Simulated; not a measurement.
# Cl8Mo2, r2SCAN: a self-consistent calculation at fixed positions

Program: an electronic-structure code (development build), plane waves with its own PAW datasets. The cell is a known structure type with other elements put in, at an estimated volume. It was generated, and needn't be a real material.

## Input

Lengths are in Å, energies in eV and positions fractional. Keys for the starting density, mixing and convergence are left out.

```yaml
crystal:
  lattice:
    - [0.0, 6.737652, 0.0]
    - [5.916205, -3.368826, 0.0]
    - [-0.546003, 3.368826, -6.063509]
  atoms:
    - { symbol: Cl, position: [0.1871, 0.2105, 0.8363] }
    - { symbol: Cl, position: [0.8129, 0.7895, 0.1637] }
    - { symbol: Cl, position: [0.2871, 0.7597, 0.1855] }
    - { symbol: Cl, position: [0.7129, 0.2403, 0.8145] }
    - { symbol: Cl, position: [0.2792, 0.7443, 0.6983] }
    - { symbol: Cl, position: [0.2332, 0.2557, 0.3017] }
    - { symbol: Cl, position: [0.7208, 0.2557, 0.3017] }
    - { symbol: Cl, position: [0.7668, 0.7443, 0.6983] }
    - { symbol: Mo, position: [0.27974, 0.0, 0.0] }
    - { symbol: Mo, position: [0.72026, 0.0, 0.0] }
kpoints:
  mp_grid: { grid: [4, 3, 3], shift: [0.0, 0.5, 0.5] }
magnetization:
  spin_polarized: false
scf:
  occupations: { method: cold, width: 0.1084 }
  lower_state_search: "off"
hamiltonian:
  pseudopotentials: { kind: paw }
  xc: r2scan
basis:
  ecutwfc: 500
```

## Result

- Free energy: -18613.7838 eV per cell, -1861.3784 eV per atom (its zero depends on the PAW datasets)
- Energy extrapolated to zero smearing: -18613.7821 eV per cell
- Valence electrons: 84
- k-points at the start of the run: 19
- Spin: not polarised

Electrons near each atom are the smooth valence density's integral over a sphere (radii in Å: Cl 1.28, Mo 1.40). The spheres may overlap, only waves up to 11 Å⁻¹ are summed, and the values aren't ionic charges.

| Atom | Electrons |
|---|---|
| Cl 1 | 6.24 |
| Cl 2 | 6.24 |
| Cl 3 | 6.26 |
| Cl 4 | 6.26 |
| Cl 5 | 6.23 |
| Cl 6 | 6.23 |
| Cl 7 | 6.23 |
| Cl 8 | 6.23 |
| Mo 9 | 12.61 |
| Mo 10 | 12.61 |

Long-wave Fourier components of the smooth valence density, as its integral over the cell times exp(-iG·r), in electrons:

| h k l | d, Å | Re | Im |
|---|---|---|---|
| 0 0 1 | 6.064 | 26.5 | 0.00 |
| 0 1 0 | 5.892 | 25.9 | 0.00 |
| 1 0 0 | 5.363 | -3.34 | 0.00 |
| 1 -1 1 | 5.363 | -3.34 | 0.00 |
| 1 0 1 | 5.179 | -3.81 | 0.00 |
| 1 -1 0 | 5.179 | -3.81 | 0.00 |
| 0 1 -1 | 4.429 | 23.8 | 0.00 |
| 0 1 1 | 4.048 | 19.0 | 0.00 |
| 1 0 -1 | 3.397 | -1.28 | 0.00 |
| 1 -1 2 | 3.397 | -1.28 | 0.00 |
| 2 -1 1 | 3.369 | -15.2 | 0.00 |
| 1 1 0 | 3.336 | -2.05 | 0.00 |
| 1 -2 1 | 3.336 | -2.05 | 0.00 |
| 1 0 2 | 3.258 | -1.86 | 0.00 |

This state isn't known to be the ground state.
